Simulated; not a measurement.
# Fe2Ge3, PBE: a self-consistent calculation at fixed positions

Program: an electronic-structure code (development build), plane waves with its own PAW datasets. The system is an isolated atom, molecule or cluster in a periodic box.

## Input

Lengths are in Å, energies in eV and positions fractional. Keys for the starting density, mixing and convergence are left out.

```yaml
crystal:
  lattice:
    - [14.105244, 0.0, 0.0]
    - [0.0, 14.521364, 0.0]
    - [0.0, 0.0, 14.13937]
  atoms:
    - { symbol: Fe, position: [0.379143109, 0.53664899, 0.378228015], spin: 4 }
    - { symbol: Fe, position: [0.392275416, 0.368278482, 0.621771985], spin: 4 }
    - { symbol: Ge, position: [0.464682956, 0.631721518, 0.620021999] }
    - { symbol: Ge, position: [0.435656961, 0.479200439, 0.520219298] }
    - { symbol: Ge, position: [0.620856891, 0.43655718, 0.469303558] }
kpoints:
  mp_grid: { grid: [1, 1, 1], shift: [0.0, 0.0, 0.0] }
magnetization:
  spin_polarized: true
scf:
  occupations: { method: fermi_dirac }
hamiltonian:
  pseudopotentials: { kind: paw }
  xc: pbe
basis:
  ecutwfc: 420
```

## Result

- Free energy: -21833.2328 eV per cell, -4366.6466 eV per atom (its zero depends on the PAW datasets)
- Energy extrapolated to zero smearing: -21833.0989 eV per cell
- Valence electrons: 74
- k-points at the start of the run: 1
- Spin: collinear
- Total spin moment of the cell: about 5.2 μB

Electrons near each atom are the smooth valence density's integral over a sphere (radii in Å: Fe 1.40, Ge 1.40). The spheres may overlap, only waves up to 11 Å⁻¹ are summed, and the values aren't ionic charges. The spin moments are the program's own, from other spheres that don't overlap.

| Atom | Electrons | Spin moment, μB |
|---|---|---|
| Fe 1 | 14.96 | 2.96 |
| Fe 2 | 15.03 | 2.87 |
| Ge 3 | 12.41 | -0.24 |
| Ge 4 | 13.07 | -0.03 |
| Ge 5 | 12.36 | -0.37 |

Long-wave Fourier components of the smooth valence density, as its integral over the cell times exp(-iG·r), in electrons:

| h k l | d, Å | Re | Im |
|---|---|---|---|
| 0 1 0 | 14.521 | -61.5 | -4.96 |
| 0 0 1 | 14.139 | -59.7 | 8.51 |
| 1 0 0 | 14.105 | -59.5 | -19.5 |
| 0 1 1 | 10.130 | 53.0 | 2.84 |
| 0 1 -1 | 10.130 | 47.8 | 7.72 |
| 1 1 0 | 10.118 | 49.5 | 17.6 |
| 1 -1 0 | 10.118 | 48.7 | 13.5 |
| 1 0 1 | 9.986 | 51.9 | 3.72 |
| 1 0 -1 | 9.986 | 44.3 | 22.2 |
| 1 1 1 | 8.228 | -43.1 | -14.8 |
| 1 1 -1 | 8.228 | -39.6 | -11.4 |
| 1 -1 1 | 8.228 | -39.7 | 2.07 |
| 1 -1 -1 | 8.228 | -39.0 | -17.1 |
| 0 2 0 | 7.261 | 32.7 | 8.00 |

This state isn't known to be the ground state.
